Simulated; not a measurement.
# Ge2Ni6C2, PBE: a self-consistent calculation at fixed positions

Program: an electronic-structure code (development build), plane waves with its own PAW datasets. The cell is a known structure type with other elements put in, at an estimated volume. It was generated, and needn't be a real material.

## Input

Lengths are in Å, energies in eV and positions fractional. Keys for the starting density, mixing and convergence are left out.

```yaml
crystal:
  lattice:
    - [0.0, 5.185582, 0.0]
    - [5.185582, 0.0, 0.0]
    - [2.592791, 2.592791, -3.888223]
  atoms:
    - { symbol: Ge, position: [0.75, 0.25, 0.5] }
    - { symbol: Ge, position: [0.25, 0.75, 0.5] }
    - { symbol: Ni, position: [0.7, 0.2, 0.0] }
    - { symbol: Ni, position: [0.2, 0.3, 0.0] }
    - { symbol: Ni, position: [0.3, 0.8, 0.0] }
    - { symbol: Ni, position: [0.8, 0.7, 0.0] }
    - { symbol: C, position: [0.0, 0.0, 0.0] }
    - { symbol: C, position: [0.5, 0.5, 0.0] }
    - { symbol: Ni, position: [0.25, 0.25, 0.5] }
    - { symbol: Ni, position: [0.75, 0.75, 0.5] }
kpoints:
  mp_grid: { grid: [4, 4, 5], shift: [0.0, 0.0, 0.0] }
magnetization:
  spin_polarized: false
scf:
  occupations: { method: fermi_dirac }
  lower_state_search: "off"
hamiltonian:
  pseudopotentials: { kind: paw }
  xc: pbe
basis:
  ecutwfc: 420
```

## Result

- Free energy: -44129.3133 eV per cell, -4412.9313 eV per atom (its zero depends on the PAW datasets)
- Energy extrapolated to zero smearing: -44129.1916 eV per cell
- Valence electrons: 144
- k-points at the start of the run: 27
- Spin: not polarised

Electrons near each atom are the smooth valence density's integral over a sphere (radii in Å: Ge 1.40, Ni 1.38, C 1.06). The spheres may overlap, only waves up to 11 Å⁻¹ are summed, and the values aren't ionic charges.

| Atom | Electrons |
|---|---|
| Ge 1 | 13.21 |
| Ge 2 | 13.21 |
| Ni 3 | 18.49 |
| Ni 4 | 18.49 |
| Ni 5 | 18.49 |
| Ni 6 | 18.49 |
| C 7 | 4.22 |
| C 8 | 4.22 |
| Ni 9 | 18.29 |
| Ni 10 | 18.29 |

Long-wave Fourier components of the smooth valence density, as its integral over the cell times exp(-iG·r), in electrons:

| h k l | d, Å | Re | Im |
|---|---|---|---|
| 0 0 1 | 3.888 | 14.0 | 0.00 |
| 1 1 1 | 3.667 | 8.10 | 0.00 |
| 1 -1 0 | 3.667 | 8.10 | 0.00 |
| 1 1 0 | 2.668 | -8.54 | 0.00 |
| 1 1 2 | 2.668 | -8.54 | 0.00 |
| 1 -1 1 | 2.668 | -8.54 | 0.00 |
| 1 -1 -1 | 2.668 | -8.54 | 0.00 |
| 0 2 1 | 2.593 | 5.98 | 0.00 |
| 2 0 1 | 2.593 | 5.98 | 0.00 |
| 1 2 1 | 2.222 | 25.5 | 0.00 |
| 1 2 2 | 2.222 | 25.5 | 0.00 |
| 1 -2 0 | 2.222 | -25.5 | 0.00 |
| 1 -2 -1 | 2.222 | -25.5 | 0.00 |
| 2 1 1 | 2.222 | -25.5 | 0.00 |

This state isn't known to be the ground state.
